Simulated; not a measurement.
# Ni2ScGa, HSE06 with spin-orbit coupling: a self-consistent calculation at fixed positions

Program: an electronic-structure code (development build), plane waves with its own PAW datasets. The cell is a known structure type with other elements put in, at an estimated volume. It was generated, and needn't be a real material.

## Input

Lengths are in Å, energies in eV and positions fractional. Keys for the starting density, mixing and convergence are left out.

```yaml
crystal:
  lattice:
    - [0.0, 3.054734, 3.054734]
    - [3.054734, 0.0, 3.054734]
    - [3.054734, 3.054734, 0.0]
  atoms:
    - { symbol: Ni, position: [0.25, 0.25, 0.25], spin: 2, spin_axis: [0.70711, 0.70711, 0.0] }
    - { symbol: Ni, position: [0.75, 0.75, 0.75], spin: 2, spin_axis: [0.70711, 0.70711, 0.0] }
    - { symbol: Sc, position: [0.5, 0.5, 0.5] }
    - { symbol: Ga, position: [0.0, 0.0, 0.0] }
kpoints:
  mp_grid: { grid: [5, 5, 5], shift: [0, 0, 0] }
magnetization:
  noncollinear: true
  spin_orbit: true
scf:
  occupations: { method: fermi_dirac }
hamiltonian:
  pseudopotentials: { kind: paw_fr }
  xc: hse06
basis:
  ecutwfc: 420
```

## Result

- Free energy: -17596.2312 eV per cell, -4399.0578 eV per atom (its zero depends on the PAW datasets)
- Energy extrapolated to zero smearing: -17596.2110 eV per cell
- Valence electrons: 60
- k-points at the start of the run: 27
- Spin: spinor wavefunctions
- Total spin moment of the cell: about (0.9, 0.9, 0.0) μB

Electrons near each atom are the smooth valence density's integral over a sphere (radii in Å: Ni 1.38, Sc 1.40, Ga 1.40). The spheres may overlap, only waves up to 11 Å⁻¹ are summed, and the values aren't ionic charges. The spin moments are the program's own, under a smooth weight round each atom that overlaps its neighbours', so an atom can show some of a neighbour's spin and they needn't add up to the total.

| Atom | Electrons | Spin moment (x, y, z), μB |
|---|---|---|
| Ni 1 | 17.67 | 0.50, 0.50, 0.00 |
| Ni 2 | 17.67 | 0.50, 0.50, 0.00 |
| Sc 3 | 9.77 | -0.04, -0.04, 0.00 |
| Ga 4 | 12.21 | 0.02, 0.02, 0.00 |

Long-wave Fourier components of the smooth valence density, as its integral over the cell times exp(-iG·r), in electrons:

| h k l | d, Å | Re | Im |
|---|---|---|---|
| 0 0 1 | 3.527 | 2.74 | 0.00 |
| 0 1 0 | 3.527 | 2.74 | 0.00 |
| 1 0 0 | 3.527 | 2.74 | 0.00 |
| 1 1 1 | 3.527 | 2.74 | 0.00 |
| 0 1 1 | 3.055 | -12.0 | 0.00 |
| 1 0 1 | 3.055 | -12.0 | 0.00 |
| 1 1 0 | 3.055 | -12.0 | 0.00 |
| 0 1 -1 | 2.160 | 34.0 | 0.00 |
| 1 0 -1 | 2.160 | 34.0 | 0.00 |
| 1 1 2 | 2.160 | 34.1 | 0.00 |
| 1 2 1 | 2.160 | 34.0 | 0.00 |
| 1 -1 0 | 2.160 | 34.1 | 0.00 |
| 2 1 1 | 2.160 | 34.0 | 0.00 |
| 0 1 2 | 1.842 | 2.90 | 0.00 |

This state isn't known to be the ground state.
